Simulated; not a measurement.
# Er4H4Ca2, PBE: a self-consistent calculation at fixed positions

Program: an electronic-structure code (development build), plane waves with its own PAW datasets. The cell is disordered. It was generated, and needn't be a real material.

## Input

Lengths are in Å, energies in eV and positions fractional. Keys for the starting density, mixing and convergence are left out.

```yaml
crystal:
  lattice:
    - [5.430308, -0.712216, -0.682383]
    - [0.501429, 5.643838, -1.082274]
    - [-1.115353, 1.105668, 6.030607]
  atoms:
    - { symbol: Er, position: [0.544211, 0.328147, 0.553282] }
    - { symbol: Er, position: [0.381362, 0.905793, 0.809085] }
    - { symbol: Er, position: [0.473467, 0.825569, 0.333675] }
    - { symbol: Er, position: [0.001369, 0.564501, 0.423598] }
    - { symbol: H, position: [0.152578, 0.222195, 0.315696] }
    - { symbol: H, position: [0.802749, 0.016203, 0.253514] }
    - { symbol: H, position: [0.788133, 0.268927, 0.913727] }
    - { symbol: H, position: [0.739325, 0.94819, 0.712242] }
    - { symbol: Ca, position: [0.479771, 0.403073, 0.025272] }
    - { symbol: Ca, position: [0.941108, 0.639227, 0.916326] }
kpoints:
  mp_grid: { grid: [4, 3, 3], shift: [0.5, 0.5, 0.0] }
magnetization:
  spin_polarized: false
scf:
  occupations: { method: fermi_dirac }
  lower_state_search: "off"
hamiltonian:
  pseudopotentials: { kind: paw }
  xc: pbe
basis:
  ecutwfc: 420
```

## Result

- Free energy: -52038.2886 eV per cell, -5203.8289 eV per atom (its zero depends on the PAW datasets)
- Energy extrapolated to zero smearing: -52037.2728 eV per cell
- Valence electrons: 112
- k-points at the start of the run: 18
- Spin: not polarised

Electrons near each atom are the smooth valence density's integral over a sphere (radii in Å: Er 1.40, H 0.66, Ca 1.40). The spheres may overlap, only waves up to 11 Å⁻¹ are summed, and the values aren't ionic charges.

| Atom | Electrons |
|---|---|
| Er 1 | 20.20 |
| Er 2 | 20.16 |
| Er 3 | 20.18 |
| Er 4 | 20.16 |
| H 5 | 0.60 |
| H 6 | 0.56 |
| H 7 | 0.64 |
| H 8 | 0.63 |
| Ca 9 | 8.70 |
| Ca 10 | 8.67 |

Long-wave Fourier components of the smooth valence density, as its integral over the cell times exp(-iG·r), in electrons:

| h k l | d, Å | Re | Im |
|---|---|---|---|
| 0 0 1 | 5.904 | -22.6 | 1.15 |
| 0 1 0 | 5.765 | -12.3 | 18.4 |
| 1 0 0 | 5.230 | -31.1 | -7.02 |
| 1 0 -1 | 4.736 | -1.23 | 1.84 |
| 0 1 -1 | 4.190 | 4.60 | -5.15 |
| 0 1 1 | 4.063 | 21.3 | 13.7 |
| 1 -1 0 | 3.925 | -34.4 | -19.3 |
| 1 1 0 | 3.823 | -13.1 | -5.08 |
| 1 1 -1 | 3.661 | 5.30 | -16.0 |
| 1 -1 -1 | 3.658 | -6.99 | 6.26 |
| 1 0 1 | 3.411 | 6.79 | -10.9 |
| 1 0 -2 | 3.016 | -0.14 | 3.56 |
| 1 -1 1 | 2.982 | 27.1 | 2.94 |
| 0 0 2 | 2.952 | 8.19 | 29.0 |

This state isn't known to be the ground state.
